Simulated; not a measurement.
# Ni4S4Tl2, r2SCAN: a self-consistent calculation at fixed positions

Program: an electronic-structure code (development build), plane waves with its own PAW datasets. The cell matches entry 1538745 of the Crystallography Open Database, at 0.984 times its volume per atom.

## Input

Lengths are in Å, energies in eV and positions fractional. Keys for the starting density, mixing and convergence are left out.

```yaml
crystal:
  lattice:
    - [0.0, 3.77165757, 0.0]
    - [1.88582879, -1.88582879, 6.35074726]
    - [-3.77165757, 0.0, 12.70149451]
  atoms:
    - { symbol: Ni, position: [0.125, 0.25, 0.625] }
    - { symbol: Ni, position: [0.625, 0.25, 0.125] }
    - { symbol: Ni, position: [0.375, 0.75, 0.875] }
    - { symbol: Ni, position: [0.875, 0.75, 0.375] }
    - { symbol: S, position: [0.18, 0.36, 0.18] }
    - { symbol: S, position: [0.68, 0.36, 0.68] }
    - { symbol: S, position: [0.32, 0.64, 0.32] }
    - { symbol: S, position: [0.82, 0.64, 0.82] }
    - { symbol: Tl, position: [0.0, 0.0, 0.0] }
    - { symbol: Tl, position: [0.5, 0.0, 0.5] }
kpoints:
  mp_grid: { grid: [5, 5, 3], shift: [0.0, 0.5, 0.0] }
magnetization:
  spin_polarized: true
scf:
  occupations: { method: fermi_dirac, width: 0.0251 }
hamiltonian:
  pseudopotentials: { kind: paw }
  xc: r2scan
total_charge: -1
basis:
  ecutwfc: 500
```

## Result

- Free energy: -49914.4007 eV per cell, -4991.4401 eV per atom (its zero depends on the PAW datasets)
- Energy extrapolated to zero smearing: -49914.3951 eV per cell
- Valence electrons: 123
- k-points at the start of the run: 24
- Spin: collinear
- Total spin moment of the cell: about 5.0 μB

Electrons near each atom are the smooth valence density's integral over a sphere (radii in Å: Ni 1.38, S 1.32, Tl 1.40). The spheres may overlap, only waves up to 11 Å⁻¹ are summed, and the values aren't ionic charges. The spin moments are the program's own, from other spheres that don't overlap.

| Atom | Electrons | Spin moment, μB |
|---|---|---|
| Ni 1 | 17.81 | 1.01 |
| Ni 2 | 17.81 | 1.01 |
| Ni 3 | 17.81 | 1.01 |
| Ni 4 | 17.81 | 1.01 |
| S 5 | 5.50 | 0.21 |
| S 6 | 5.50 | 0.21 |
| S 7 | 5.50 | 0.21 |
| S 8 | 5.50 | 0.21 |
| Tl 9 | 11.27 | 0.02 |
| Tl 10 | 11.27 | 0.02 |

Long-wave Fourier components of the smooth valence density, as its integral over the cell times exp(-iG·r), in electrons:

| h k l | d, Å | Re | Im |
|---|---|---|---|
| 0 1 2 | 6.351 | -48.7 | 0.00 |
| 0 1 0 | 3.616 | 7.63 | 0.00 |
| 0 0 2 | 3.616 | 7.63 | 0.00 |
| 1 0 1 | 3.616 | 7.63 | 0.00 |
| 1 -1 -1 | 3.616 | 7.63 | 0.00 |
| 0 2 4 | 3.175 | 59.7 | 0.00 |
| 0 2 2 | 2.816 | 21.0 | 0.00 |
| 1 1 3 | 2.816 | 21.0 | 0.00 |
| 1 -2 -3 | 2.816 | 21.0 | 0.00 |
| 0 1 4 | 2.816 | 21.0 | 0.00 |
| 1 0 -1 | 2.667 | -30.7 | 0.00 |
| 1 -1 1 | 2.667 | -30.7 | 0.00 |
| 1 -2 -1 | 2.459 | 58.5 | 0.00 |
| 1 1 1 | 2.459 | 58.5 | 0.00 |

This state isn't known to be the ground state.
